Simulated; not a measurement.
# Hg2Cs4S4, PBE: a self-consistent calculation at fixed positions

Program: an electronic-structure code (development build), plane waves with its own PAW datasets. The cell is a known structure type with other elements put in, at an estimated volume. It was generated, and needn't be a real material.

## Input

Lengths are in Å, energies in eV and positions fractional. Keys for the starting density, mixing and convergence are left out.

```yaml
crystal:
  lattice:
    - [7.986502, 0.0, 0.0]
    - [0.0, 10.079801, 0.0]
    - [0.0, 0.0, 4.597003]
  atoms:
    - { symbol: Hg, position: [0.5, 0.5, 0.0], spin: 0.1 }
    - { symbol: Hg, position: [0.0, 0.0, 0.0], spin: 0.1 }
    - { symbol: Cs, position: [0.39222, 0.83311, 0.5], spin: 0.1 }
    - { symbol: Cs, position: [0.60778, 0.16689, 0.5], spin: 0.1 }
    - { symbol: Cs, position: [0.89222, 0.66689, 0.5], spin: 0.1 }
    - { symbol: Cs, position: [0.10778, 0.33311, 0.5], spin: 0.1 }
    - { symbol: S, position: [0.23025, 0.59445, 0.0], spin: 0.1 }
    - { symbol: S, position: [0.76975, 0.40555, 0.0], spin: 0.1 }
    - { symbol: S, position: [0.73025, 0.90555, 0.0], spin: 0.1 }
    - { symbol: S, position: [0.26975, 0.09445, 0.0], spin: 0.1 }
kpoints:
  mp_grid: { grid: [3, 2, 4], shift: [0.5, 0.0, 0.0] }
magnetization:
  spin_polarized: true
scf:
  occupations: { method: fermi_dirac, width: 0.0285 }
hamiltonian:
  pseudopotentials: { kind: paw }
  xc: pbe
basis:
  ecutwfc: 420
total_charge: -1.0
```

## Result

- Free energy: -53919.6615 eV per cell, -5391.9662 eV per atom (its zero depends on the PAW datasets)
- Energy extrapolated to zero smearing: -53919.6500 eV per cell
- Valence electrons: 101
- k-points at the start of the run: 12
- Spin: collinear, with every site's spin moment under 0.01 μB

Electrons near each atom are the smooth valence density's integral over a sphere (radii in Å: Hg 1.40, Cs 1.40, S 1.32). The spheres may overlap, only waves up to 11 Å⁻¹ are summed, and the values aren't ionic charges.

| Atom | Electrons |
|---|---|
| Hg 1 | 18.71 |
| Hg 2 | 18.71 |
| Cs 3 | 6.71 |
| Cs 4 | 6.71 |
| Cs 5 | 6.71 |
| Cs 6 | 6.71 |
| S 7 | 5.32 |
| S 8 | 5.32 |
| S 9 | 5.32 |
| S 10 | 5.32 |

Long-wave Fourier components of the smooth valence density, as its integral over the cell times exp(-iG·r), in electrons:

| h k l | d, Å | Re | Im |
|---|---|---|---|
| 1 1 0 | 6.260 | 22.8 | 0.00 |
| 1 -1 0 | 6.260 | 22.8 | 0.00 |
| 0 2 0 | 5.040 | 28.7 | 0.00 |
| 0 0 1 | 4.597 | 28.1 | 0.00 |
| 1 2 0 | 4.262 | -4.61 | 0.00 |
| 1 -2 0 | 4.262 | 4.61 | 0.00 |
| 2 0 0 | 3.993 | 18.6 | 0.00 |
| 2 1 0 | 3.712 | -12.6 | 0.00 |
| 2 -1 0 | 3.712 | 12.6 | 0.00 |
| 1 1 1 | 3.705 | 34.0 | 0.00 |
| 1 1 -1 | 3.705 | 34.0 | 0.00 |
| 1 -1 1 | 3.705 | 34.0 | 0.00 |
| 1 -1 -1 | 3.705 | 34.0 | 0.00 |
| 0 2 1 | 3.396 | 39.6 | 0.00 |

This state isn't known to be the ground state.
